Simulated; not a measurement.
# Ba2Co2S4, a composed functional: a self-consistent calculation at fixed positions

Program: an electronic-structure code (development build), plane waves with its own PAW datasets. The cell matches entry 1005016 of the Crystallography Open Database, at 1.020 times its volume per atom.

## Input

Lengths are in Å, energies in eV and positions fractional. Keys for the starting density, mixing and convergence are left out.

```yaml
crystal:
  lattice:
    - [3.241527, 3.267343, 0.0]
    - [3.241527, -3.267343, 0.0]
    - [0.0, 0.0, -8.998554]
  atoms:
    - { symbol: Ba, position: [0.25, 0.75, 0.8019] }
    - { symbol: Ba, position: [0.75, 0.25, 0.1981] }
    - { symbol: Co, position: [0.25, 0.75, 0.4068] }
    - { symbol: Co, position: [0.75, 0.25, 0.5932] }
    - { symbol: S, position: [0.25, 0.75, 0.1504] }
    - { symbol: S, position: [0.75, 0.25, 0.8496] }
    - { symbol: S, position: [0.75, 0.75, 0.5] }
    - { symbol: S, position: [0.25, 0.25, 0.5] }
kpoints:
  mp_grid: { grid: [4, 4, 2], shift: [0.0, 0.0, 0.0] }
magnetization:
  spin_polarized: false
scf:
  occupations: { method: cold, width: 0.0417 }
  lower_state_search: "off"
hamiltonian:
  pseudopotentials: { kind: paw }
  xc: { exchange: pbe, correlation: pbe }
basis:
  ecutwfc: 420
```

## Result

- Free energy: -25768.2643 eV per cell, -3221.0330 eV per atom (its zero depends on the PAW datasets)
- Energy extrapolated to zero smearing: -25768.2635 eV per cell
- Valence electrons: 78
- k-points at the start of the run: 14
- Spin: not polarised

Electrons near each atom are the smooth valence density's integral over a sphere (radii in Å: Ba 1.40, Co 1.39, S 1.32). The spheres may overlap, only waves up to 11 Å⁻¹ are summed, and the values aren't ionic charges.

| Atom | Electrons |
|---|---|
| Ba 1 | 7.34 |
| Ba 2 | 7.34 |
| Co 3 | 16.54 |
| Co 4 | 16.54 |
| S 5 | 5.33 |
| S 6 | 5.33 |
| S 7 | 5.29 |
| S 8 | 5.29 |

Long-wave Fourier components of the smooth valence density, as its integral over the cell times exp(-iG·r), in electrons:

| h k l | d, Å | Re | Im |
|---|---|---|---|
| 0 0 1 | 8.999 | -26.2 | 0.00 |
| 0 0 2 | 4.499 | 7.74 | 0.00 |
| 0 1 1 | 4.098 | 12.1 | 0.00 |
| 0 1 -1 | 4.098 | -12.1 | 0.00 |
| 1 0 1 | 4.098 | -12.1 | 0.00 |
| 1 0 -1 | 4.098 | 12.1 | 0.00 |
| 1 -1 0 | 3.267 | -34.3 | 0.00 |
| 1 1 0 | 3.241 | 34.0 | 0.00 |
| 0 1 2 | 3.217 | -22.9 | 0.00 |
| 0 1 -2 | 3.217 | 22.9 | 0.00 |
| 1 0 2 | 3.217 | 22.9 | 0.00 |
| 1 0 -2 | 3.217 | -22.9 | 0.00 |
| 1 -1 1 | 3.071 | 10.3 | 0.00 |
| 1 -1 -1 | 3.071 | 10.3 | 0.00 |

This state isn't known to be the ground state.
